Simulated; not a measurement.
# Al8N9, r2SCAN: a self-consistent calculation at fixed positions

Program: an electronic-structure code (development build), plane waves with its own PAW datasets. The cell is a slab in vacuum. It was generated, and needn't be a real material.

## Input

Lengths are in Å, energies in eV and positions fractional. Keys for the starting density, mixing and convergence are left out.

```yaml
crystal:
  lattice:
    - [9.44634346, 0.0, 0.0]
    - [-4.72317173, 8.18077341, 0.0]
    - [0.0, 0.0, 12.0]
  atoms:
    - { symbol: Al, position: [0.0, 0.333333333, 0.5] }
    - { symbol: Al, position: [0.0, 0.666666667, 0.5] }
    - { symbol: Al, position: [0.333333333, 0.0, 0.5] }
    - { symbol: Al, position: [0.333333333, 0.333333333, 0.5] }
    - { symbol: Al, position: [0.333333333, 0.666666667, 0.5] }
    - { symbol: Al, position: [0.666666667, 0.0, 0.5] }
    - { symbol: Al, position: [0.666666667, 0.333333333, 0.5] }
    - { symbol: Al, position: [0.666666667, 0.666666667, 0.5] }
    - { symbol: "N", position: [0.111111111, 0.222222222, 0.5], spin: 0.6667 }
    - { symbol: "N", position: [0.111111111, 0.555555556, 0.5] }
    - { symbol: "N", position: [0.111111111, 0.888888889, 0.5], spin: 0.6667 }
    - { symbol: "N", position: [0.444444444, 0.222222222, 0.5] }
    - { symbol: "N", position: [0.444444444, 0.555555556, 0.5] }
    - { symbol: "N", position: [0.444444444, 0.888888889, 0.5] }
    - { symbol: "N", position: [0.777777778, 0.222222222, 0.5] }
    - { symbol: "N", position: [0.777777778, 0.555555556, 0.5] }
    - { symbol: "N", position: [0.777777778, 0.888888889, 0.5], spin: 0.6667 }
kpoints:
  mp_grid: { grid: [3, 3, 1], shift: [0.0, 0.0, 0.0] }
magnetization:
  spin_polarized: true
scf:
  occupations: { method: fermi_dirac, width: 0.0269 }
hamiltonian:
  pseudopotentials: { kind: paw }
  xc: r2scan
basis:
  ecutwfc: 500
total_charge: -1
```

## Result

- Free energy: -7796.7208 eV per cell, -458.6306 eV per atom (its zero depends on the PAW datasets)
- Energy extrapolated to zero smearing: -7796.7208 eV per cell
- Valence electrons: 70
- k-points at the start of the run: 3
- Spin: collinear
- Total spin moment of the cell: about 2.0 μB

Electrons near each atom are the smooth valence density's integral over a sphere (radii in Å: Al 1.40, N 1.02). The spheres may overlap, only waves up to 11 Å⁻¹ are summed, and the values aren't ionic charges. The spin moments are the program's own, from other spheres that don't overlap.

| Atom | Electrons | Spin moment, μB |
|---|---|---|
| Al 1 | 3.29 | 0.00 |
| Al 2 | 3.29 | 0.00 |
| Al 3 | 3.29 | 0.00 |
| Al 4 | 3.29 | 0.00 |
| Al 5 | 3.29 | 0.00 |
| Al 6 | 3.29 | 0.00 |
| Al 7 | 3.32 | 0.00 |
| Al 8 | 3.29 | 0.00 |
| N 9 | 4.79 | 0.46 |
| N 10 | 5.12 | 0.04 |
| N 11 | 4.79 | 0.46 |
| N 12 | 5.12 | -0.01 |
| N 13 | 5.12 | 0.04 |
| N 14 | 5.12 | 0.04 |
| N 15 | 5.12 | -0.01 |
| N 16 | 5.12 | -0.01 |
| N 17 | 4.79 | 0.46 |

Long-wave Fourier components of the smooth valence density, as its integral over the cell times exp(-iG·r), in electrons:

| h k l | d, Å | Re | Im |
|---|---|---|---|
| 0 0 1 | 12.000 | -66.6 | 0.00 |
| 0 1 0 | 8.181 | -2.03 | -0.01 |
| 1 0 0 | 8.181 | -2.03 | 0.01 |
| 1 -1 0 | 8.181 | -2.03 | -0.01 |
| 0 1 1 | 6.760 | 1.91 | 0.02 |
| 0 1 -1 | 6.760 | 1.91 | 0.02 |
| 1 0 1 | 6.760 | 1.91 | -0.02 |
| 1 0 -1 | 6.760 | 1.91 | -0.02 |
| 1 -1 1 | 6.760 | 1.91 | 0.02 |
| 1 -1 -1 | 6.760 | 1.91 | 0.02 |
| 0 0 2 | 6.000 | 57.8 | 0.00 |
| 0 1 2 | 4.838 | -1.59 | -0.04 |
| 0 1 -2 | 4.838 | -1.59 | -0.04 |
| 1 0 2 | 4.838 | -1.59 | 0.04 |

This state isn't known to be the ground state.
